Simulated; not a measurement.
# KMoP2O8, PBE: a self-consistent calculation at fixed positions

Program: an electronic-structure code (development build), plane waves with its own PAW datasets. The cell is a known structure type with other elements put in, at an estimated volume. It was generated, and needn't be a real material.

## Input

Lengths are in Å, energies in eV and positions fractional. Keys for the starting density, mixing and convergence are left out.

```yaml
crystal:
  lattice:
    - [4.06014, 2.608705, 0.0]
    - [4.06014, -2.608705, 0.0]
    - [0.643847, 0.0, -7.702783]
  atoms:
    - { symbol: K, position: [0.0, 0.0, 0.0] }
    - { symbol: Mo, position: [0.0, 0.0, 0.5] }
    - { symbol: P, position: [0.6294, 0.6294, 0.7101] }
    - { symbol: P, position: [0.3706, 0.3706, 0.2899] }
    - { symbol: O, position: [0.2852, 0.7632, 0.6877] }
    - { symbol: O, position: [0.2368, 0.7148, 0.3123] }
    - { symbol: O, position: [0.7148, 0.2368, 0.3123] }
    - { symbol: O, position: [0.7632, 0.2852, 0.6877] }
    - { symbol: O, position: [0.7652, 0.7652, 0.5608] }
    - { symbol: O, position: [0.2348, 0.2348, 0.4392] }
    - { symbol: O, position: [0.6862, 0.6862, 0.8878] }
    - { symbol: O, position: [0.3138, 0.3138, 0.1122] }
kpoints:
  mp_grid: { grid: [4, 4, 3], shift: [0.5, 0.5, 0.0] }
magnetization:
  spin_polarized: false
scf:
  occupations: { method: fermi_dirac }
  lower_state_search: "off"
hamiltonian:
  pseudopotentials: { kind: paw }
  xc: pbe
basis:
  ecutwfc: 420
```

## Result

- Free energy: -12549.5527 eV per cell, -1045.7961 eV per atom (its zero depends on the PAW datasets)
- Energy extrapolated to zero smearing: -12549.4689 eV per cell
- Valence electrons: 81
- k-points at the start of the run: 16
- Spin: not polarised

Electrons near each atom are the smooth valence density's integral over a sphere (radii in Å: K 1.40, Mo 1.40, P 1.39, O 0.95). The spheres may overlap, only waves up to 11 Å⁻¹ are summed, and the values aren't ionic charges.

| Atom | Electrons |
|---|---|
| K 1 | 7.84 |
| Mo 2 | 13.16 |
| P 3 | 10.20 |
| P 4 | 10.20 |
| O 5 | 5.93 |
| O 6 | 5.93 |
| O 7 | 5.93 |
| O 8 | 5.93 |
| O 9 | 5.96 |
| O 10 | 5.96 |
| O 11 | 5.88 |
| O 12 | 5.88 |

Long-wave Fourier components of the smooth valence density, as its integral over the cell times exp(-iG·r), in electrons:

| h k l | d, Å | Re | Im |
|---|---|---|---|
| 0 0 1 | 7.703 | -16.9 | 0.00 |
| 0 1 0 | 4.385 | 8.15 | 0.00 |
| 1 0 0 | 4.385 | 8.15 | 0.00 |
| 1 1 0 | 4.046 | 17.8 | 0.00 |
| 0 1 1 | 3.887 | -19.2 | 0.00 |
| 1 0 1 | 3.887 | -19.2 | 0.00 |
| 0 0 2 | 3.851 | 5.82 | 0.00 |
| 0 1 -1 | 3.739 | 7.51 | 0.00 |
| 1 0 -1 | 3.739 | 7.51 | 0.00 |
| 1 1 1 | 3.712 | 7.29 | 0.00 |
| 1 1 -1 | 3.465 | -19.3 | 0.00 |
| 0 1 2 | 2.961 | 14.1 | 0.00 |
| 1 0 2 | 2.961 | 14.1 | 0.00 |
| 1 1 2 | 2.913 | -4.35 | 0.00 |

This state isn't known to be the ground state.
